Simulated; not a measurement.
# Ca2Te2, r2SCAN: a self-consistent calculation at fixed positions

Program: an electronic-structure code (development build), plane waves with its own PAW datasets. The cell is strained, with displaced atoms. It was generated, and needn't be a real material.

## Input

Lengths are in Å, energies in eV and positions fractional. Keys for the starting density, mixing and convergence are left out.

```yaml
crystal:
  lattice:
    - [-3.054915, 0.027649, 3.021956]
    - [3.118788, -0.060236, 3.085829]
    - [-0.087885, 6.158253, -0.032587]
  atoms:
    - { symbol: Ca, position: [0.006707, 0.001458, 0.976501] }
    - { symbol: Ca, position: [0.491049, 0.507485, 0.498604] }
    - { symbol: Te, position: [0.012615, 0.995626, 0.513297] }
    - { symbol: Te, position: [0.503419, 0.493496, 0.001571] }
kpoints:
  mp_grid: { grid: [4, 4, 3], shift: [0.5, 0.0, 0.5] }
magnetization:
  spin_polarized: false
scf:
  occupations: { method: fermi_dirac }
  lower_state_search: "off"
hamiltonian:
  pseudopotentials: { kind: paw }
  xc: r2scan
basis:
  ecutwfc: 500
```

## Result

- Free energy: -17640.3092 eV per cell, -4410.0773 eV per atom (its zero depends on the PAW datasets)
- Energy extrapolated to zero smearing: -17640.3092 eV per cell
- Valence electrons: 52
- k-points at the start of the run: 24
- Spin: not polarised

Electrons near each atom are the smooth valence density's integral over a sphere (radii in Å: Ca 1.40, Te 1.40). The spheres may overlap, only waves up to 11 Å⁻¹ are summed, and the values aren't ionic charges.

| Atom | Electrons |
|---|---|
| Ca 1 | 8.48 |
| Ca 2 | 8.46 |
| Te 3 | 14.36 |
| Te 4 | 14.34 |

Long-wave Fourier components of the smooth valence density, as the integral over the cell of the density times exp(-iG·r), in electrons:

| h k l | d, Å | Re | Im |
|---|---|---|---|
| 0 0 1 | 6.156 | -0.04 | 2.19 |
| 0 1 0 | 4.386 | 0.02 | 0.11 |
| 1 0 0 | 4.297 | -0.03 | -1.42 |
| 0 1 -1 | 3.619 | -9.15 | -3.16 |
| 1 0 1 | 3.544 | -8.87 | 3.20 |
| 0 1 1 | 3.527 | -8.98 | 0.91 |
| 1 0 -1 | 3.503 | -9.00 | -0.82 |
| 1 -1 0 | 3.085 | 30.7 | -1.24 |
| 0 0 2 | 3.078 | 30.3 | -0.05 |
| 1 1 0 | 3.053 | 30.5 | -0.55 |
| 1 -1 1 | 2.790 | 0.14 | 1.07 |
| 1 1 -1 | 2.747 | -0.11 | -1.07 |
| 1 -1 -1 | 2.728 | -0.07 | -1.68 |
| 1 1 1 | 2.724 | 0.05 | 1.67 |

This state isn't known to be the ground state.
